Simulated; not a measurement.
# Tm2CuO4, PBE: a self-consistent calculation at fixed positions

Program: an electronic-structure code (development build), plane waves with its own PAW datasets. The cell is a known structure type with other elements put in, then strained and with its atoms displaced. It was generated, and needn't be a real material.

## Input

Lengths are in Å, energies in eV and positions fractional. Keys for the starting density, mixing and convergence are left out.

```yaml
crystal:
  lattice:
    - [0.001276, 3.701008, 0.063356]
    - [3.782642, 0.001276, 0.052809]
    - [1.810558, 1.753483, -5.655173]
  atoms:
    - { symbol: Tm, position: [0.349695, 0.352043, 0.295249] }
    - { symbol: Tm, position: [0.643317, 0.650341, 0.702696] }
    - { symbol: Cu, position: [0.008839, 0.003878, 0.996885] }
    - { symbol: O, position: [0.504067, 0.006005, 0.993979] }
    - { symbol: O, position: [0.996196, 0.494845, 0.00481] }
    - { symbol: O, position: [0.753989, 0.253785, 0.506111] }
    - { symbol: O, position: [0.251609, 0.755137, 0.495232] }
kpoints:
  mp_grid: { grid: [5, 5, 3], shift: [0.5, 0.0, 0.5] }
magnetization:
  spin_polarized: false
scf:
  occupations: { method: fermi_dirac }
  lower_state_search: "off"
hamiltonian:
  pseudopotentials: { kind: paw }
  xc: pbe
basis:
  ecutwfc: 420
```

## Result

- Free energy: -34723.3108 eV per cell, -4960.4730 eV per atom (its zero depends on the PAW datasets)
- Energy extrapolated to zero smearing: -34722.9313 eV per cell
- Valence electrons: 89
- k-points at the start of the run: 38
- Spin: not polarised

Electrons near each atom are the smooth valence density's integral over a sphere (radii in Å: Tm 1.40, Cu 1.40, O 0.95). The spheres may overlap, only waves up to 11 Å⁻¹ are summed, and the values aren't ionic charges.

| Atom | Electrons |
|---|---|
| Tm 1 | 21.10 |
| Tm 2 | 21.13 |
| Cu 3 | 19.71 |
| O 4 | 5.73 |
| O 5 | 5.71 |
| O 6 | 5.75 |
| O 7 | 5.75 |

Long-wave Fourier components of the smooth valence density, as its integral over the cell times exp(-iG·r), in electrons:

| h k l | d, Å | Re | Im |
|---|---|---|---|
| 0 0 1 | 5.709 | 5.69 | 0.36 |
| 0 1 0 | 3.620 | -4.94 | -0.58 |
| 0 1 1 | 3.560 | -4.97 | -0.07 |
| 1 0 0 | 3.555 | -5.27 | -1.07 |
| 1 0 1 | 3.485 | -5.20 | -1.21 |
| 0 0 2 | 2.854 | 6.02 | 0.21 |
| 0 1 -1 | 2.721 | 41.3 | -1.57 |
| 1 0 -1 | 2.699 | 41.5 | -0.12 |
| 0 1 2 | 2.646 | 40.3 | 0.64 |
| 1 -1 0 | 2.644 | 26.1 | 0.33 |
| 1 1 1 | 2.644 | 26.1 | 0.20 |
| 1 0 2 | 2.609 | 41.2 | 0.35 |
| 1 1 0 | 2.441 | 5.28 | -1.49 |
| 1 -1 -1 | 2.404 | 5.61 | -0.70 |

This state isn't known to be the ground state.
